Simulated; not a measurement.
# Li2SbZn, PBE with spin-orbit coupling: a self-consistent calculation at fixed positions

Program: an electronic-structure code (development build), plane waves with its own PAW datasets. The cell is a known structure type with other elements put in, at an estimated volume. It was generated, and needn't be a real material.

## Input

Lengths are in Å, energies in eV and positions fractional. Keys for the starting density, mixing and convergence are left out.

```yaml
crystal:
  lattice:
    - [0.0, 3.406382, 3.406382]
    - [3.406382, 0.0, 3.406382]
    - [3.406382, 3.406382, 0.0]
  atoms:
    - { symbol: Li, position: [0.25, 0.25, 0.25] }
    - { symbol: Li, position: [0.75, 0.75, 0.75] }
    - { symbol: Sb, position: [0.0, 0.0, 0.0] }
    - { symbol: Zn, position: [0.5, 0.5, 0.5] }
kpoints:
  mp_grid: { grid: [5, 5, 5], shift: [0.0, 0.0, 0.0] }
magnetization:
  noncollinear: true
  spin_orbit: true
scf:
  occupations: { method: gaussian, width: 0.0895 }
hamiltonian:
  pseudopotentials: { kind: paw_fr }
  xc: pbe
basis:
  ecutwfc: 420
```

## Result

- Free energy: -10216.7025 eV per cell, -2554.1756 eV per atom (its zero depends on the PAW datasets)
- Energy extrapolated to zero smearing: -10216.6919 eV per cell
- Valence electrons: 33
- k-points at the start of the run: 10
- Spin: spinor wavefunctions, with every site's spin moment under 0.01 μB

Electrons near each atom are the smooth valence density's integral over a sphere (radii in Å: Li 1.40, Sb 1.40, Zn 1.40). The spheres may overlap, only waves up to 11 Å⁻¹ are summed, and the values aren't ionic charges.

| Atom | Electrons |
|---|---|
| Li 1 | 2.59 |
| Li 2 | 2.59 |
| Sb 3 | 13.05 |
| Zn 4 | 10.95 |

Long-wave Fourier components of the smooth valence density, as the integral over the cell of the density times exp(-iG·r), in electrons:

| h k l | d, Å | Re | Im |
|---|---|---|---|
| 1 1 1 | 3.933 | 1.23 | 0.00 |
| 0 0 1 | 3.933 | 1.23 | 0.00 |
| 0 1 0 | 3.933 | 1.23 | 0.00 |
| 1 0 0 | 3.933 | 1.23 | 0.00 |
| 0 1 1 | 3.406 | 14.9 | 0.00 |
| 1 0 1 | 3.406 | 14.9 | 0.00 |
| 1 1 0 | 3.406 | 14.9 | 0.00 |
| 1 1 2 | 2.409 | 17.7 | 0.00 |
| 1 -1 0 | 2.409 | 17.7 | 0.00 |
| 0 1 -1 | 2.409 | 17.7 | 0.00 |
| 1 0 -1 | 2.409 | 17.7 | 0.00 |
| 1 2 1 | 2.409 | 17.7 | 0.00 |
| 2 1 1 | 2.409 | 17.7 | 0.00 |
| 0 2 1 | 2.054 | -0.53 | 0.00 |

This state isn't known to be the ground state.
